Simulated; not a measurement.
# O7Li2K4V2, PBE: a self-consistent calculation at fixed positions

Program: an electronic-structure code (development build), plane waves with its own PAW datasets. The cell is a crystal's, with a point defect. It was generated, and needn't be a real material.

## Input

Lengths are in Å, energies in eV and positions fractional. Keys for the starting density, mixing and convergence are left out.

```yaml
crystal:
  lattice:
    - [4.268919, 3.935796, -0.009515]
    - [4.240763, -3.905415, 0.001082]
    - [0.03836, 0.010409, -7.627246]
  atoms:
    - { symbol: O, position: [0.901305, 0.909874, 0.163333] }
    - { symbol: O, position: [0.278979, 0.273166, 0.523612] }
    - { symbol: O, position: [0.717697, 0.730714, 0.469734] }
    - { symbol: O, position: [0.206095, 0.569074, 0.834318] }
    - { symbol: O, position: [0.431025, 0.795813, 0.167238] }
    - { symbol: O, position: [0.791871, 0.429824, 0.170925] }
    - { symbol: O, position: [0.566999, 0.20909, 0.824919] }
    - { symbol: Li, position: [0.180685, 0.826425, 0.997106] }
    - { symbol: Li, position: [0.824156, 0.180424, 0.998328] }
    - { symbol: K, position: [0.220544, 0.782089, 0.497198] }
    - { symbol: K, position: [0.784039, 0.221799, 0.49966] }
    - { symbol: V, position: [0.711711, 0.713493, 0.23878] }
    - { symbol: V, position: [0.282748, 0.289619, 0.753857] }
    - { symbol: K, position: [0.298022, 0.295055, 0.181026] }
    - { symbol: K, position: [0.700275, 0.702557, 0.813404] }
kpoints:
  mp_grid: { grid: [3, 3, 3], shift: [0.0, 0.0, 0.0] }
magnetization:
  spin_polarized: false
scf:
  occupations: { method: fermi_dirac }
  lower_state_search: "off"
hamiltonian:
  pseudopotentials: { kind: paw }
  xc: pbe
basis:
  ecutwfc: 420
```

## Result

- Free energy: -16370.7033 eV per cell, -1091.3802 eV per atom (its zero depends on the PAW datasets)
- Energy extrapolated to zero smearing: -16370.7010 eV per cell
- Valence electrons: 110
- k-points at the start of the run: 14
- Spin: not polarised

Electrons near each atom are the smooth valence density's integral over a sphere (radii in Å: O 0.95, Li 1.40, K 1.40, V 1.40). The spheres may overlap, only waves up to 11 Å⁻¹ are summed, and the values aren't ionic charges.

| Atom | Electrons |
|---|---|
| O 1 | 5.69 |
| O 2 | 5.64 |
| O 3 | 5.65 |
| O 4 | 5.66 |
| O 5 | 5.67 |
| O 6 | 5.68 |
| O 7 | 5.64 |
| Li 8 | 3.23 |
| Li 9 | 3.20 |
| K 10 | 7.85 |
| K 11 | 7.86 |
| V 12 | 14.40 |
| V 13 | 13.65 |
| K 14 | 7.85 |
| K 15 | 7.84 |

Long-wave Fourier components of the smooth valence density, as its integral over the cell times exp(-iG·r), in electrons:

| h k l | d, Å | Re | Im |
|---|---|---|---|
| 0 0 1 | 7.627 | -0.23 | -5.05 |
| 1 0 0 | 5.787 | -9.14 | 2.95 |
| 0 1 0 | 5.746 | -8.41 | 2.81 |
| 1 0 1 | 4.624 | 16.6 | -1.91 |
| 1 0 -1 | 4.597 | -19.4 | 5.14 |
| 0 1 1 | 4.594 | 16.0 | -2.25 |
| 0 1 -1 | 4.585 | -19.8 | 6.18 |
| 1 1 0 | 4.255 | -15.8 | 4.04 |
| 1 -1 0 | 3.921 | 19.7 | 0.86 |
| 0 0 2 | 3.814 | -14.2 | -4.96 |
| 1 1 1 | 3.725 | -16.7 | 0.71 |
| 1 1 -1 | 3.706 | 15.7 | 3.81 |
| 1 -1 1 | 3.491 | 0.21 | -3.89 |
| 1 -1 -1 | 3.483 | 0.28 | 4.05 |

This state isn't known to be the ground state.
